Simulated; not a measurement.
# As4Sr2Pd4Dy2, a composed functional: a self-consistent calculation at fixed positions

Program: an electronic-structure code (development build), plane waves with its own PAW datasets. The cell is a stack of two films. It was generated, and needn't be a real material.

## Input

Lengths are in Å, energies in eV and positions fractional. Keys for the starting density, mixing and convergence are left out.

```yaml
crystal:
  lattice:
    - [4.095216, 0.032016, 0.038698]
    - [-0.032016, -4.239845, -0.015096]
    - [0.178363, 0.069577, 18.9451]
  atoms:
    - { symbol: As, position: [0.085107, 0.112187, 0.353839] }
    - { symbol: As, position: [0.569508, 0.567062, 0.221784] }
    - { symbol: Sr, position: [0.051286, 0.151004, 0.198125] }
    - { symbol: Sr, position: [0.574117, 0.614398, 0.399816] }
    - { symbol: As, position: [0.063769, 0.650111, 0.06616] }
    - { symbol: As, position: [0.538959, 0.113514, 0.060974] }
    - { symbol: Pd, position: [0.759925, 0.548497, 0.536175] }
    - { symbol: Pd, position: [0.291172, 0.059188, 0.799833] }
    - { symbol: Pd, position: [0.252468, 0.059873, 0.535202] }
    - { symbol: Pd, position: [0.755417, 0.531293, 0.803314] }
    - { symbol: Dy, position: [0.721643, 0.079737, 0.670091] }
    - { symbol: Dy, position: [0.273005, 0.553677, 0.91902] }
kpoints:
  mp_grid: { grid: [5, 4, 1], shift: [0.0, 0.0, 0.5] }
magnetization:
  spin_polarized: false
scf:
  occupations: { method: fermi_dirac }
  lower_state_search: "off"
hamiltonian:
  pseudopotentials: { kind: paw }
  xc:
    exchange: { pbe: { weight: 1.0, kappa: 0.575, mu: 0.2185 } }
    correlation: lyp
basis:
  ecutwfc: 420
```

## Result

- Free energy: -75505.3522 eV per cell, -6292.1127 eV per atom (its zero depends on the PAW datasets)
- Energy extrapolated to zero smearing: -75504.4053 eV per cell
- Valence electrons: 192
- k-points at the start of the run: 11
- Spin: not polarised

Electrons near each atom are the smooth valence density's integral over a sphere (radii in Å: As 1.40, Sr 1.40, Pd 1.40, Dy 1.40). The spheres may overlap, only waves up to 11 Å⁻¹ are summed, and the values aren't ionic charges.

| Atom | Electrons |
|---|---|
| As 1 | 13.95 |
| As 2 | 13.96 |
| Sr 3 | 8.24 |
| Sr 4 | 8.13 |
| As 5 | 13.85 |
| As 6 | 13.77 |
| Pd 7 | 17.12 |
| Pd 8 | 17.14 |
| Pd 9 | 17.03 |
| Pd 10 | 17.14 |
| Dy 11 | 17.75 |
| Dy 12 | 17.82 |

Long-wave Fourier components of the smooth valence density, as its integral over the cell times exp(-iG·r), in electrons:

| h k l | d, Å | Re | Im |
|---|---|---|---|
| 0 0 1 | 18.942 | 0.50 | 15.6 |
| 0 0 2 | 9.471 | 1.64 | -2.52 |
| 0 0 3 | 6.314 | -22.7 | -3.34 |
| 0 0 4 | 4.736 | 7.16 | -36.1 |
| 0 1 0 | 4.239 | -2.91 | -7.75 |
| 0 1 -1 | 4.143 | -23.2 | 4.12 |
| 0 1 1 | 4.131 | -16.0 | 16.5 |
| 1 0 0 | 4.094 | -8.08 | -1.69 |
| 1 0 1 | 4.018 | -11.6 | -25.7 |
| 1 0 -1 | 3.986 | 2.37 | -13.2 |
| 0 1 -2 | 3.880 | -3.84 | 29.5 |
| 0 1 2 | 3.859 | -14.3 | -7.54 |
| 0 0 5 | 3.788 | 7.74 | 3.46 |
| 1 0 2 | 3.784 | 29.5 | -14.0 |

This state isn't known to be the ground state.
